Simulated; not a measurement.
# Cd2Nd, PBE: a self-consistent calculation at fixed positions

Program: an electronic-structure code (development build), plane waves with its own PAW datasets. The cell is a known structure type with other elements put in, then strained and with its atoms displaced. It was generated, and needn't be a real material.

## Input

Lengths are in Å, energies in eV and positions fractional. Keys for the starting density, mixing and convergence are left out.

```yaml
crystal:
  lattice:
    - [4.913771, -0.035235, -0.18641]
    - [-2.4874, 4.01524, 0.156135]
    - [-0.133801, 0.052158, 3.348495]
  atoms:
    - { symbol: Cd, position: [0.295662, 0.642264, 0.422481] }
    - { symbol: Cd, position: [0.671627, 0.281961, 0.55579] }
    - { symbol: Nd, position: [0.033479, 0.035049, 0.023521] }
kpoints:
  mp_grid: { grid: [4, 5, 5], shift: [0.5, 0.5, 0.5] }
magnetization:
  spin_polarized: false
scf:
  occupations: { method: fermi_dirac }
  lower_state_search: "off"
hamiltonian:
  pseudopotentials: { kind: paw }
  xc: pbe
basis:
  ecutwfc: 420
```

## Result

- Free energy: -23838.1843 eV per cell, -7946.0614 eV per atom (its zero depends on the PAW datasets)
- Energy extrapolated to zero smearing: -23837.8943 eV per cell
- Valence electrons: 54
- k-points at the start of the run: 50
- Spin: not polarised

Electrons near each atom are the smooth valence density's integral over a sphere (radii in Å: Cd 1.40, Nd 1.40). The spheres may overlap, only waves up to 11 Å⁻¹ are summed, and the values aren't ionic charges.

| Atom | Electrons |
|---|---|
| Cd 1 | 19.04 |
| Cd 2 | 19.00 |
| Nd 3 | 11.70 |

Long-wave Fourier components of the smooth valence density, as its integral over the cell times exp(-iG·r), in electrons:

| h k l | d, Å | Re | Im |
|---|---|---|---|
| 1 -1 0 | 4.203 | -12.4 | 3.04 |
| 1 0 0 | 4.155 | -3.22 | -3.18 |
| 0 1 0 | 3.996 | -4.43 | -5.13 |
| 0 0 1 | 3.340 | -18.9 | -2.90 |
| 1 -1 -1 | 2.727 | 13.4 | -0.71 |
| 1 0 -1 | 2.669 | 23.3 | 0.29 |
| 0 1 1 | 2.602 | 22.4 | 3.62 |
| 1 0 1 | 2.542 | 4.11 | -1.91 |
| 0 1 -1 | 2.525 | 5.51 | -0.26 |
| 1 -1 1 | 2.516 | 26.4 | -2.14 |
| 2 -1 0 | 2.451 | 26.2 | -1.65 |
| 1 -2 0 | 2.353 | 23.9 | -6.62 |
| 1 1 0 | 2.328 | 24.5 | 5.39 |
| 2 -2 0 | 2.102 | 2.00 | 0.53 |

This state isn't known to be the ground state.
